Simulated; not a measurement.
# P2Cl2Ba4, PBE: a self-consistent calculation at fixed positions

Program: an electronic-structure code (development build), plane waves with its own PAW datasets. The cell is strained, with displaced atoms. It was generated, and needn't be a real material.

## Input

Lengths are in Å, energies in eV and positions fractional. Keys for the starting density, mixing and convergence are left out.

```yaml
crystal:
  lattice:
    - [6.997557, 3.795188, -0.131401]
    - [-2.411313, 3.931664, -0.130241]
    - [2.331571, 1.01868, 7.666576]
  atoms:
    - { symbol: P, position: [0.981202, 0.518078, 0.523262] }
    - { symbol: P, position: [0.466978, 0.018325, 0.501423] }
    - { symbol: Cl, position: [0.992073, 0.974994, 0.972234] }
    - { symbol: Cl, position: [0.559603, 0.520986, 0.930041] }
    - { symbol: Ba, position: [0.279297, 0.521777, 0.75893] }
    - { symbol: Ba, position: [0.741711, 0.007115, 0.737491] }
    - { symbol: Ba, position: [0.265664, 0.991502, 0.247277] }
    - { symbol: Ba, position: [0.709422, 0.551747, 0.250639] }
kpoints:
  mp_grid: { grid: [3, 4, 3], shift: [0.5, 0.5, 0.5] }
magnetization:
  spin_polarized: false
scf:
  occupations: { method: fermi_dirac }
  lower_state_search: "off"
hamiltonian:
  pseudopotentials: { kind: paw }
  xc: pbe
basis:
  ecutwfc: 420
```

## Result

- Free energy: -27480.1965 eV per cell, -3435.0246 eV per atom (its zero depends on the PAW datasets)
- Energy extrapolated to zero smearing: -27480.1837 eV per cell
- Valence electrons: 64
- k-points at the start of the run: 18
- Spin: not polarised

Electrons near each atom are the smooth valence density's integral over a sphere (radii in Å: P 1.39, Cl 1.28, Ba 1.40). The spheres may overlap, only waves up to 11 Å⁻¹ are summed, and the values aren't ionic charges.

| Atom | Electrons |
|---|---|
| P 1 | 4.25 |
| P 2 | 4.42 |
| Cl 3 | 6.21 |
| Cl 4 | 6.30 |
| Ba 5 | 7.38 |
| Ba 6 | 7.42 |
| Ba 7 | 7.37 |
| Ba 8 | 7.34 |

Long-wave Fourier components of the smooth valence density, as its integral over the cell times exp(-iG·r), in electrons:

| h k l | d, Å | Re | Im |
|---|---|---|---|
| 0 0 1 | 7.698 | 2.53 | 4.55 |
| 1 0 0 | 7.595 | -4.12 | 2.18 |
| 1 0 1 | 6.442 | -0.58 | 1.66 |
| 1 0 -1 | 4.750 | 2.02 | 1.49 |
| 0 1 0 | 4.600 | 0.44 | 4.32 |
| 0 1 -1 | 4.052 | -1.29 | 3.29 |
| 1 -1 0 | 3.994 | 5.45 | -2.42 |
| 1 0 2 | 3.934 | 4.32 | -1.55 |
| 2 0 1 | 3.893 | 0.77 | -1.88 |
| 1 -1 1 | 3.886 | -4.05 | -0.01 |
| 1 1 0 | 3.878 | 3.91 | -1.80 |
| 0 1 1 | 3.853 | 0.69 | -0.39 |
| 0 0 2 | 3.849 | -6.80 | 4.08 |
| 2 0 0 | 3.798 | -5.10 | -1.10 |

This state isn't known to be the ground state.
